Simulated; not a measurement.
# GdSnPd2, PBEsol: a self-consistent calculation at fixed positions

Program: an electronic-structure code (development build), plane waves with its own PAW datasets. The cell is disordered. It was generated, and needn't be a real material.

## Input

Lengths are in Å, energies in eV and positions fractional. Keys for the starting density, mixing and convergence are left out.

```yaml
crystal:
  lattice:
    - [4.498111, -0.088754, -0.500209]
    - [-0.568976, 4.544989, 0.29962]
    - [-0.105024, 0.084316, 3.936328]
  atoms:
    - { symbol: Gd, position: [0.36098, 0.191522, 0.48556] }
    - { symbol: Sn, position: [0.927839, 0.580417, 0.550866] }
    - { symbol: Pd, position: [0.815528, 0.175557, 0.047236] }
    - { symbol: Pd, position: [0.561775, 0.644135, 0.975942] }
kpoints:
  mp_grid: { grid: [4, 4, 5], shift: [0.0, 0.5, 0.0] }
magnetization:
  spin_polarized: false
scf:
  occupations: { method: methfessel_paxton, width: 0.0304 }
  lower_state_search: "off"
hamiltonian:
  pseudopotentials: { kind: paw }
  xc: pbesol
basis:
  ecutwfc: 420
```

## Result

- Free energy: -28984.9792 eV per cell, -7246.2448 eV per atom (its zero depends on the PAW datasets)
- Energy extrapolated to zero smearing: -28984.9778 eV per cell
- Valence electrons: 68
- k-points at the start of the run: 40
- Spin: not polarised

Electrons near each atom are the smooth valence density's integral over a sphere (radii in Å: Gd 1.40, Sn 1.40, Pd 1.40). The spheres may overlap, only waves up to 11 Å⁻¹ are summed, and the values aren't ionic charges.

| Atom | Electrons |
|---|---|
| Gd 1 | 16.05 |
| Sn 2 | 12.51 |
| Pd 3 | 17.52 |
| Pd 4 | 17.51 |

Long-wave Fourier components of the smooth valence density, as its integral over the cell times exp(-iG·r), in electrons:

| h k l | d, Å | Re | Im |
|---|---|---|---|
| 0 1 0 | 4.527 | -6.93 | -9.23 |
| 1 0 0 | 4.440 | -6.91 | 13.1 |
| 0 0 1 | 3.892 | 4.73 | 0.02 |
| 1 -1 0 | 3.417 | 3.39 | -1.42 |
| 1 0 -1 | 3.128 | -7.26 | 19.9 |
| 0 1 1 | 3.060 | -5.73 | -0.02 |
| 1 1 0 | 2.970 | -3.17 | -6.61 |
| 0 1 -1 | 2.853 | 7.13 | 9.94 |
| 1 -1 -1 | 2.783 | -0.69 | 26.1 |
| 1 0 1 | 2.760 | -5.37 | 17.8 |
| 1 1 -1 | 2.405 | 24.0 | -7.83 |
| 1 -1 1 | 2.396 | 4.20 | 25.2 |
| 1 1 1 | 2.319 | 26.2 | -14.5 |
| 0 2 0 | 2.264 | -9.91 | -25.9 |

This state isn't known to be the ground state.
